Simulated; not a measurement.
# Au3Cd3Ce3, r2SCAN: a self-consistent calculation at fixed positions

Program: an electronic-structure code (development build), plane waves with its own PAW datasets. The cell is strained, with displaced atoms. It was generated, and needn't be a real material.

## Input

Lengths are in Å, energies in eV and positions fractional. Keys for the starting density, mixing and convergence are left out.

```yaml
crystal:
  lattice:
    - [7.929093, 0.126047, 0.10489]
    - [-3.855387, 6.930925, -0.035705]
    - [0.054931, 0.010123, 4.245181]
  atoms:
    - { symbol: Au, position: [0.003363, 0.005945, 0.013365] }
    - { symbol: Cd, position: [0.751032, 0.996331, 0.508852] }
    - { symbol: Cd, position: [0.246818, 0.254835, 0.499685] }
    - { symbol: Cd, position: [0.997915, 0.74848, 0.500934] }
    - { symbol: Au, position: [0.323764, 0.657944, 0.513463] }
    - { symbol: Au, position: [0.661924, 0.321869, 0.507442] }
    - { symbol: Ce, position: [0.409899, 0.995615, 0.996901] }
    - { symbol: Ce, position: [0.591885, 0.594057, 0.998134] }
    - { symbol: Ce, position: [0.000502, 0.407282, 0.00558] }
kpoints:
  mp_grid: { grid: [3, 3, 4], shift: [0.5, 0.5, 0.0] }
magnetization:
  spin_polarized: false
scf:
  occupations: { method: fermi_dirac }
  lower_state_search: standard
hamiltonian:
  pseudopotentials: { kind: paw }
  xc: r2scan
basis:
  ecutwfc: 500
```

## Result

- Free energy: -84069.1399 eV per cell, -9341.0155 eV per atom (its zero depends on the PAW datasets)
- Energy extrapolated to zero smearing: -84068.7675 eV per cell
- Valence electrons: 153
- k-points at the start of the run: 19
- Spin: not polarised

Electrons near each atom are the smooth valence density's integral over a sphere (radii in Å: Au 1.40, Cd 1.40, Ce 1.40). The spheres may overlap, only waves up to 11 Å⁻¹ are summed, and the values aren't ionic charges.

| Atom | Electrons |
|---|---|
| Au 1 | 17.87 |
| Cd 2 | 18.76 |
| Cd 3 | 18.76 |
| Cd 4 | 18.74 |
| Au 5 | 17.89 |
| Au 6 | 17.87 |
| Ce 7 | 9.19 |
| Ce 8 | 9.18 |
| Ce 9 | 9.20 |

Long-wave Fourier components of the smooth valence density, as its integral over the cell times exp(-iG·r), in electrons:

| h k l | d, Å | Re | Im |
|---|---|---|---|
| 0 1 0 | 6.991 | 11.5 | -0.95 |
| 1 0 0 | 6.989 | 12.7 | -0.81 |
| 1 -1 0 | 6.803 | 11.5 | 2.05 |
| 0 0 1 | 4.244 | -42.1 | 1.66 |
| 1 1 0 | 4.074 | 18.2 | 20.6 |
| 1 -2 0 | 3.963 | 18.1 | 16.9 |
| 2 -1 0 | 3.962 | 20.5 | -17.2 |
| 1 0 1 | 3.669 | 6.90 | -2.17 |
| 0 1 1 | 3.635 | 7.77 | -0.75 |
| 1 -1 1 | 3.634 | 7.00 | -2.35 |
| 0 1 -1 | 3.621 | 9.22 | 1.19 |
| 1 0 -1 | 3.588 | 7.58 | 2.37 |
| 1 -1 -1 | 3.568 | 8.94 | 1.50 |
| 0 2 0 | 3.496 | -5.11 | -1.16 |

This state isn't known to be the ground state.
